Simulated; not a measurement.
# Y2Pt4, PBEsol: a self-consistent calculation at fixed positions

Program: an electronic-structure code (development build), plane waves with its own PAW datasets. The cell is a known structure type with other elements put in, at an estimated volume. It was generated, and needn't be a real material.

## Input

Lengths are in Å, energies in eV and positions fractional. Keys for the starting density, mixing and convergence are left out.

```yaml
crystal:
  lattice:
    - [0.0, 3.914374, 3.914374]
    - [3.914374, 0.0, 3.914374]
    - [3.914374, 3.914374, 0.0]
  atoms:
    - { symbol: "Y", position: [0.0, 0.0, 0.0] }
    - { symbol: "Y", position: [0.25, 0.25, 0.25] }
    - { symbol: Pt, position: [0.625, 0.625, 0.625] }
    - { symbol: Pt, position: [0.125, 0.625, 0.625] }
    - { symbol: Pt, position: [0.625, 0.625, 0.125] }
    - { symbol: Pt, position: [0.625, 0.125, 0.625] }
kpoints:
  mp_grid: { grid: [4, 4, 4], shift: [0.0, 0.0, 0.0] }
magnetization:
  spin_polarized: false
scf:
  occupations: { method: fermi_dirac }
  lower_state_search: "off"
hamiltonian:
  pseudopotentials: { kind: paw }
  xc: pbesol
basis:
  ecutwfc: 420
```

## Result

- Free energy: -57131.7055 eV per cell, -9521.9509 eV per atom (its zero depends on the PAW datasets)
- Energy extrapolated to zero smearing: -57131.6500 eV per cell
- Valence electrons: 94
- k-points at the start of the run: 8
- Spin: not polarised

Electrons near each atom are the smooth valence density's integral over a sphere (radii in Å: Y 1.40, Pt 1.40). The spheres may overlap, only waves up to 11 Å⁻¹ are summed, and the values aren't ionic charges.

| Atom | Electrons |
|---|---|
| Y 1 | 8.80 |
| Y 2 | 8.80 |
| Pt 3 | 16.98 |
| Pt 4 | 16.98 |
| Pt 5 | 16.98 |
| Pt 6 | 16.98 |

Long-wave Fourier components of the smooth valence density, as its integral over the cell times exp(-iG·r), in electrons:

| h k l | d, Å | Re | Im |
|---|---|---|---|
| 0 0 1 | 4.520 | -12.7 | 12.7 |
| 0 1 0 | 4.520 | -12.7 | 12.7 |
| 1 0 0 | 4.520 | -12.7 | 12.7 |
| 1 1 1 | 4.520 | -12.7 | -12.7 |
| 0 1 -1 | 2.768 | 9.31 | 0.00 |
| 1 0 -1 | 2.768 | 9.31 | 0.00 |
| 1 1 2 | 2.768 | 9.31 | 0.00 |
| 1 2 1 | 2.768 | 9.31 | 0.00 |
| 1 -1 0 | 2.768 | 9.31 | 0.00 |
| 2 1 1 | 2.768 | 9.31 | 0.00 |
| 0 1 2 | 2.361 | 15.5 | 15.5 |
| 0 2 1 | 2.361 | 15.5 | 15.5 |
| 1 0 2 | 2.361 | 15.5 | 15.5 |
| 1 1 -1 | 2.361 | 15.5 | -15.5 |

This state isn't known to be the ground state.
